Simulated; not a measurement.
# S2KCr, a composed functional: a self-consistent calculation at fixed positions

Program: an electronic-structure code (development build), plane waves with its own PAW datasets. The cell is strained, with displaced atoms. It was generated, and needn't be a real material.

## Input

Lengths are in Å, energies in eV and positions fractional. Keys for the starting density, mixing and convergence are left out.

```yaml
crystal:
  lattice:
    - [3.581149, 0.084463, -0.03675]
    - [-1.717427, 2.973511, 0.086945]
    - [-0.12041, -1.856134, 7.176863]
  atoms:
    - { symbol: S, position: [0.399228, 0.488704, 0.84349] }
    - { symbol: S, position: [0.771955, 0.433883, 0.136085] }
    - { symbol: K, position: [0.474789, 0.00564, 0.508962] }
    - { symbol: Cr, position: [0.003399, 0.939804, 0.988966], spin: 3.0 }
kpoints:
  mp_grid: { grid: [4, 4, 2], shift: [0, 0, 0] }
magnetization:
  spin_polarized: true
scf:
  occupations: { method: methfessel_paxton, width: 0.1421 }
hamiltonian:
  pseudopotentials: { kind: paw }
  xc:
    exchange: pbe
    correlation: pbe
    exx: { coeff: 0.367, omega: 0.29 }
basis:
  ecutwfc: 420
```

## Result

The hybrid ran on the mesh above. Its free energy and density were then corrected to a 6×6×3 mesh, by adding the change that a PBE run showed between the two meshes.

- Free energy: -6723.6505 eV per cell, -1680.9126 eV per atom (its zero depends on the PAW datasets)
- Valence electrons: 35
- k-points at the start of the run: 20
- Spin: collinear
- Total spin moment of the cell: about 3.0 μB

Electrons near each atom are the smooth valence density's integral over a sphere (radii in Å: S 1.32, K 1.40, Cr 1.40). The spheres may overlap, only waves up to 11 Å⁻¹ are summed, and the values aren't ionic charges. The spin moments are the program's own, from other spheres that don't overlap.

| Atom | Electrons | Spin moment, μB |
|---|---|---|
| S 1 | 5.77 | -0.03 |
| S 2 | 5.70 | -0.06 |
| K 3 | 7.88 | 0.01 |
| Cr 4 | 14.11 | 2.52 |

Long-wave Fourier components of the smooth valence density, as its integral over the cell times exp(-iG·r), in electrons:

| h k l | d, Å | Re | Im |
|---|---|---|---|
| 0 0 1 | 7.216 | 11.4 | 1.75 |
| 0 0 2 | 3.608 | 14.0 | 0.53 |
| 1 0 0 | 3.112 | 2.47 | 0.08 |
| 1 0 -1 | 3.015 | 9.96 | 3.31 |
| 1 -1 0 | 3.000 | 4.51 | -5.46 |
| 0 1 -1 | 2.964 | 1.46 | 2.31 |
| 0 1 0 | 2.935 | 8.51 | 2.03 |
| 1 -1 1 | 2.872 | 11.0 | -0.14 |
| 1 0 1 | 2.723 | 15.4 | -0.16 |
| 1 -1 -1 | 2.679 | 14.8 | -5.75 |
| 0 1 -2 | 2.582 | 14.2 | 2.52 |
| 1 0 -2 | 2.538 | 1.83 | -0.55 |
| 0 1 1 | 2.526 | 0.69 | 3.15 |
| 1 -1 2 | 2.427 | 1.07 | -0.32 |

This state isn't known to be the ground state.
